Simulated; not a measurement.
# Ga2MnCo, PBE: a self-consistent calculation at fixed positions

Program: an electronic-structure code (development build), plane waves with its own PAW datasets. The cell is a known structure type with other elements put in, at an estimated volume, with no exact symmetry. It was generated, and needn't be a real material.

## Input

Lengths are in Å, energies in eV and positions fractional. Keys for the starting density, mixing and convergence are left out.

```yaml
crystal:
  lattice:
    - [0.00068, 2.944573, 2.934523]
    - [2.94555, -0.019587, 2.95479]
    - [2.960409, 2.979699, -0.034446]
  atoms:
    - { symbol: Ga, position: [0.343116, 0.196062, 0.237529] }
    - { symbol: Ga, position: [0.696299, 0.69494, 0.811929] }
    - { symbol: Mn, position: [0.436737, 0.535116, 0.508278], spin: 2.83, spin_axis: [0.27232, -0.02592, 0.96186] }
    - { symbol: Co, position: [0.998236, 0.055981, 0.995201], spin: 1.89, spin_axis: [-0.38196, -0.92041, 0.08334] }
kpoints:
  mp_grid: { grid: [5, 5, 5], shift: [0.0, 0.5, 0.5] }
magnetization:
  noncollinear: true
  spin_orbit: false
scf:
  occupations: { method: fermi_dirac }
hamiltonian:
  pseudopotentials: { kind: paw }
  xc: pbe
basis:
  ecutwfc: 420
```

## Result

The moments were held by a constraint that the input above leaves out: spin_locking {"lock_directions": true}.

- Free energy: -16590.2888 eV per cell, -4147.5722 eV per atom (its zero depends on the PAW datasets)
- Energy extrapolated to zero smearing: -16590.2188 eV per cell
- Valence electrons: 58
- k-points at the start of the run: 63
- Spin: spinor wavefunctions
- Total spin moment of the cell: about (0.7, -0.1, 2.5) μB

Electrons near each atom are the smooth valence density's integral over a sphere (radii in Å: Ga 1.40, Mn 1.40, Co 1.39). The spheres may overlap, only waves up to 11 Å⁻¹ are summed, and the values aren't ionic charges. The spin moments are the program's own, under a smooth weight round each atom that overlaps its neighbours', so an atom can show some of a neighbour's spin and they needn't add up to the total.

| Atom | Electrons | Spin moment (x, y, z), μB |
|---|---|---|
| Ga 1 | 12.61 | 0.00, 0.00, 0.01 |
| Ga 2 | 12.60 | 0.00, 0.00, 0.01 |
| Mn 3 | 14.70 | 0.66, -0.06, 2.33 |
| Co 4 | 17.00 | -0.01, 0.00, -0.02 |

Long-wave Fourier components of the smooth valence density, as its integral over the cell times exp(-iG·r), in electrons:

| h k l | d, Å | Re | Im |
|---|---|---|---|
| 0 0 1 | 3.453 | 6.72 | 0.29 |
| 0 1 0 | 3.430 | 1.61 | -2.22 |
| 1 1 1 | 3.400 | 6.12 | -5.25 |
| 1 0 0 | 3.399 | -5.45 | -3.14 |
| 1 0 1 | 2.971 | 5.40 | 8.97 |
| 1 1 0 | 2.962 | 6.29 | -5.93 |
| 0 1 1 | 2.953 | 4.60 | -10.1 |
| 0 1 -1 | 2.117 | 29.4 | 1.63 |
| 1 1 2 | 2.100 | 31.7 | -3.51 |
| 1 0 -1 | 2.096 | 28.0 | 3.56 |
| 1 -1 0 | 2.089 | 27.1 | 2.30 |
| 1 2 1 | 2.086 | 28.2 | -1.35 |
| 2 1 1 | 2.079 | 27.1 | 0.32 |
| 1 0 2 | 1.803 | 2.23 | -1.27 |
